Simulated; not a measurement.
# TmS2Rb, LDA with spin-orbit coupling: a self-consistent calculation at fixed positions

Program: an electronic-structure code (development build), plane waves with its own PAW datasets. The cell is a known structure type with other elements put in, then strained and with its atoms displaced. It was generated, and needn't be a real material.

## Input

Lengths are in Å, energies in eV and positions fractional. Keys for the starting density, mixing and convergence are left out.

```yaml
crystal:
  lattice:
    - [1.829485, 3.459382, 0.023038]
    - [-1.969364, 3.540141, 0.017003]
    - [0.058077, -2.289313, 8.169061]
  atoms:
    - { symbol: Tm, position: [0.503883, 0.504436, 0.499597], spin: 2, spin_axis: [0.40383, 0.73638, 0.54283] }
    - { symbol: S, position: [0.229309, 0.211277, 0.688811] }
    - { symbol: S, position: [0.763448, 0.792446, 0.308453] }
    - { symbol: Rb, position: [0.008496, 0.986373, 0.00604] }
kpoints:
  mp_grid: { grid: [6, 5, 3], shift: [0.0, 0.5, 0.5] }
magnetization:
  noncollinear: true
  spin_orbit: true
scf:
  occupations: { method: gaussian, width: 0.1131 }
hamiltonian:
  pseudopotentials: { kind: paw_fr }
  xc: lda
basis:
  ecutwfc: 420
```

## Result

- Free energy: -17613.8409 eV per cell, -4403.4602 eV per atom (its zero depends on the PAW datasets)
- Energy extrapolated to zero smearing: -17613.8058 eV per cell
- Valence electrons: 44
- k-points at the start of the run: 90
- Spin: spinor wavefunctions
- Total spin moment of the cell: about (0.8, 0.7, 1.2) μB

Electrons near each atom are the smooth valence density's integral over a sphere (radii in Å: Tm 1.40, S 1.32, Rb 1.40). The spheres may overlap, only waves up to 11 Å⁻¹ are summed, and the values aren't ionic charges. The spin moments are the program's own, under a smooth weight round each atom that overlaps its neighbours', so an atom can show some of a neighbour's spin and they needn't add up to the total.

| Atom | Electrons | Spin moment (x, y, z), μB |
|---|---|---|
| Tm 1 | 20.80 | 0.69, 0.56, 1.06 |
| S 2 | 5.30 | 0.03, 0.03, 0.05 |
| S 3 | 5.30 | 0.03, 0.02, 0.04 |
| Rb 4 | 7.46 | 0.00, 0.00, 0.00 |

Long-wave Fourier components of the smooth valence density, as its integral over the cell times exp(-iG·r), in electrons:

| h k l | d, Å | Re | Im |
|---|---|---|---|
| 0 0 1 | 8.182 | -17.7 | -0.39 |
| 0 0 2 | 4.091 | 17.8 | -0.44 |
| 1 1 -1 | 3.457 | -11.9 | 1.27 |
| 1 1 0 | 3.373 | 15.4 | -0.79 |
| 0 1 0 | 3.365 | -10.2 | 0.86 |
| 0 1 -1 | 3.271 | 14.9 | 0.20 |
| 1 0 0 | 3.255 | -11.1 | 0.17 |
| 1 0 -1 | 3.163 | 15.0 | -0.59 |
| 1 1 -2 | 3.024 | 24.9 | -0.48 |
| 0 1 1 | 2.974 | 23.9 | -0.20 |
| 1 0 1 | 2.903 | 23.8 | -0.55 |
| 1 1 1 | 2.864 | -8.03 | 0.81 |
| 0 1 -2 | 2.790 | -9.07 | 1.03 |
| 0 0 3 | 2.727 | -7.31 | -0.41 |

This state isn't known to be the ground state. An open f shell has many self-consistent states, and a run often ends in a higher one.
